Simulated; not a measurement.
# Co2AlB4, HSE06: a self-consistent calculation at fixed positions

Program: an electronic-structure code (development build), plane waves with its own PAW datasets. The cell is a known structure type with other elements put in, then strained and with its atoms displaced. It was generated, and needn't be a real material.

## Input

Lengths are in Å, energies in eV and positions fractional. Keys for the starting density, mixing and convergence are left out.

```yaml
crystal:
  lattice:
    - [0.012744, 0.133631, 2.840471]
    - [2.990024, -0.014711, 0.013002]
    - [1.458612, 6.070481, -1.135448]
  atoms:
    - { symbol: Co, position: [0.183183, 0.838773, 0.359936] }
    - { symbol: Co, position: [0.752473, 0.208657, 0.631032] }
    - { symbol: Al, position: [0.460018, 0.974777, 0.985189] }
    - { symbol: B, position: [0.400367, 0.601461, 0.740823] }
    - { symbol: B, position: [0.589788, 0.310428, 0.276673] }
    - { symbol: B, position: [0.942328, 0.582314, 0.858017] }
    - { symbol: B, position: [0.021018, 0.515272, 0.110005] }
kpoints:
  mp_grid: { grid: [4, 4, 2], shift: [0, 0, 0] }
magnetization:
  spin_polarized: false
scf:
  occupations: { method: gaussian, width: 0.0223 }
hamiltonian:
  pseudopotentials: { kind: paw }
  xc: hse06
basis:
  ecutwfc: 420
```

## Result

The hybrid ran on the mesh above. Its free energy and density were then corrected to a 6×6×3 mesh, by adding the change that a PBE run showed between the two meshes.

- Free energy: -11407.7908 eV per cell, -1629.6844 eV per atom (its zero depends on the PAW datasets)
- Valence electrons: 49
- k-points at the start of the run: 20
- Spin: not polarised

Electrons near each atom are the smooth valence density's integral over a sphere (radii in Å: Co 1.39, Al 1.40, B 1.15). The spheres may overlap, only waves up to 11 Å⁻¹ are summed, and the values aren't ionic charges.

| Atom | Electrons |
|---|---|
| Co 1 | 17.58 |
| Co 2 | 17.70 |
| Al 3 | 3.56 |
| B 4 | 3.85 |
| B 5 | 3.45 |
| B 6 | 4.23 |
| B 7 | 3.89 |

Long-wave Fourier components of the smooth valence density, as its integral over the cell times exp(-iG·r), in electrons:

| h k l | d, Å | Re | Im |
|---|---|---|---|
| 0 0 1 | 6.125 | -15.7 | 0.00 |
| 0 0 2 | 3.062 | -5.76 | 0.24 |
| 0 1 0 | 2.912 | 6.02 | -0.94 |
| 0 1 1 | 2.898 | 6.83 | -1.11 |
| 1 0 0 | 2.816 | 5.19 | 1.16 |
| 1 0 -1 | 2.704 | 14.8 | 2.36 |
| 1 0 1 | 2.434 | -16.9 | -4.37 |
| 0 1 -1 | 2.424 | -20.4 | 4.94 |
| 0 1 2 | 2.400 | -20.3 | 2.31 |
| 1 0 -2 | 2.232 | -18.8 | -2.86 |
| 1 1 0 | 2.066 | 19.1 | 1.67 |
| 1 -1 -1 | 2.046 | 18.1 | 5.42 |
| 0 0 3 | 2.042 | 15.5 | 0.98 |
| 1 1 1 | 1.994 | -15.5 | -1.02 |

This state isn't known to be the ground state.
